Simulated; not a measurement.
# ScF5Cl, PBE: a self-consistent calculation at fixed positions

Program: an electronic-structure code (development build), plane waves with its own PAW datasets. The system is an isolated atom, molecule or cluster in a periodic box.

## Input

Lengths are in Å, energies in eV and positions fractional. Keys for the starting density, mixing and convergence are left out.

```yaml
crystal:
  lattice:
    - [13.365888, 0.0, 0.0]
    - [0.0, 12.646869, 0.0]
    - [0.0, 0.0, 12.728423]
  atoms:
    - { symbol: Sc, position: [0.520017754, 0.502352322, 0.500604311] }
    - { symbol: F, position: [0.546191124, 0.462901349, 0.664502677] }
    - { symbol: F, position: [0.560298693, 0.337660785, 0.452357752] }
    - { symbol: F, position: [0.499216679, 0.54506398, 0.335497323] }
    - { symbol: F, position: [0.482525223, 0.662339215, 0.543338186] }
    - { symbol: F, position: [0.6805037, 0.554177759, 0.49501446] }
    - { symbol: Cl, position: [0.3194963, 0.445138591, 0.518987201] }
kpoints:
  mp_grid: { grid: [1, 1, 1], shift: [0.0, 0.0, 0.0] }
magnetization:
  spin_polarized: false
scf:
  occupations: { method: gaussian, width: 0.0756 }
  lower_state_search: "off"
hamiltonian:
  pseudopotentials: { kind: paw }
  xc: pbe
basis:
  ecutwfc: 420
```

## Result

- Free energy: -7252.7935 eV per cell, -1036.1134 eV per atom (its zero depends on the PAW datasets)
- Energy extrapolated to zero smearing: -7252.7269 eV per cell
- Valence electrons: 53
- k-points at the start of the run: 1
- Spin: not polarised

Electrons near each atom are the smooth valence density's integral over a sphere (radii in Å: Sc 1.40, F 0.96, Cl 1.28). The spheres may overlap, only waves up to 11 Å⁻¹ are summed, and the values aren't ionic charges.

| Atom | Electrons |
|---|---|
| Sc 1 | 9.29 |
| F 2 | 6.48 |
| F 3 | 6.47 |
| F 4 | 6.48 |
| F 5 | 6.48 |
| F 6 | 6.45 |
| Cl 7 | 5.86 |

Long-wave Fourier components of the smooth valence density, as its integral over the cell times exp(-iG·r), in electrons:

| h k l | d, Å | Re | Im |
|---|---|---|---|
| 1 0 0 | 13.366 | -43.1 | 5.45 |
| 0 0 1 | 12.728 | -44.2 | 0.42 |
| 0 1 0 | 12.647 | -43.7 | 0.61 |
| 1 0 1 | 9.217 | 35.0 | -4.44 |
| 1 0 -1 | 9.217 | 34.8 | -4.49 |
| 1 1 0 | 9.186 | 34.2 | -5.53 |
| 1 -1 0 | 9.186 | 35.7 | -3.53 |
| 0 1 1 | 8.971 | 35.8 | -1.07 |
| 0 1 -1 | 8.971 | 35.7 | -0.02 |
| 1 1 1 | 7.449 | -26.0 | 4.28 |
| 1 1 -1 | 7.449 | -26.9 | 4.66 |
| 1 -1 1 | 7.449 | -28.2 | 3.09 |
| 1 -1 -1 | 7.449 | -28.8 | 2.50 |
| 2 0 0 | 6.683 | 24.5 | -9.61 |

This state isn't known to be the ground state.
